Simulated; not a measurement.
# Ge2W2, PBE with spin-orbit coupling: a self-consistent calculation at fixed positions

Program: an electronic-structure code (development build), plane waves with its own PAW datasets. The cell is a known structure type with other elements put in, at an estimated volume. It was generated, and needn't be a real material.

## Input

Lengths are in Å, energies in eV and positions fractional. Keys for the starting density, mixing and convergence are left out.

```yaml
crystal:
  lattice:
    - [3.64224938, 0.0, 0.0]
    - [-1.82112519, 3.15428122, 0.0]
    - [0.0, 0.0, 5.07707477]
  atoms:
    - { symbol: Ge, position: [0.3333, 0.6667, 0.25] }
    - { symbol: Ge, position: [0.6666, 0.3333, 0.75] }
    - { symbol: W, position: [0.0, 0.0, 0.0], spin: 1, spin_axis: [0.0, 0.0, 1.0] }
    - { symbol: W, position: [0.0, 0.0, 0.5], spin: 1, spin_axis: [0.0, 0.0, 1.0] }
kpoints:
  mp_grid: { grid: [6, 6, 4], shift: [0.0, 0.0, 0.0] }
magnetization:
  noncollinear: true
  spin_orbit: true
scf:
  occupations: { method: fermi_dirac }
hamiltonian:
  pseudopotentials: { kind: paw_fr }
  xc: pbe
basis:
  ecutwfc: 420
```

## Result

- Free energy: -29404.7155 eV per cell, -7351.1789 eV per atom (its zero depends on the PAW datasets)
- Energy extrapolated to zero smearing: -29404.6652 eV per cell
- Valence electrons: 56
- k-points at the start of the run: 63
- Spin: spinor wavefunctions, with every site's spin moment under 0.01 μB

Electrons near each atom are the smooth valence density's integral over a sphere (radii in Å: Ge 1.40, W 1.40). The spheres may overlap, only waves up to 11 Å⁻¹ are summed, and the values aren't ionic charges.

| Atom | Electrons |
|---|---|
| Ge 1 | 13.94 |
| Ge 2 | 13.94 |
| W 3 | 13.15 |
| W 4 | 13.15 |

Long-wave Fourier components of the smooth valence density, as its integral over the cell times exp(-iG·r), in electrons:

| h k l | d, Å | Re | Im |
|---|---|---|---|
| 0 1 0 | 3.154 | 5.66 | 0.00 |
| 1 0 0 | 3.154 | 5.66 | 0.00 |
| 1 -1 0 | 3.154 | 5.66 | 0.00 |
| 0 1 1 | 2.679 | 15.7 | 0.00 |
| 0 1 -1 | 2.679 | -15.7 | 0.00 |
| 1 0 1 | 2.679 | -15.7 | 0.00 |
| 1 0 -1 | 2.679 | 15.7 | 0.00 |
| 1 -1 1 | 2.679 | 15.7 | 0.00 |
| 1 -1 -1 | 2.679 | -15.7 | 0.00 |
| 0 0 2 | 2.538 | -5.90 | 0.00 |
| 0 1 2 | 1.978 | 14.7 | 0.00 |
| 0 1 -2 | 1.978 | 14.7 | 0.00 |
| 1 0 2 | 1.978 | 14.7 | 0.00 |
| 1 0 -2 | 1.978 | 14.7 | 0.00 |

This state isn't known to be the ground state.
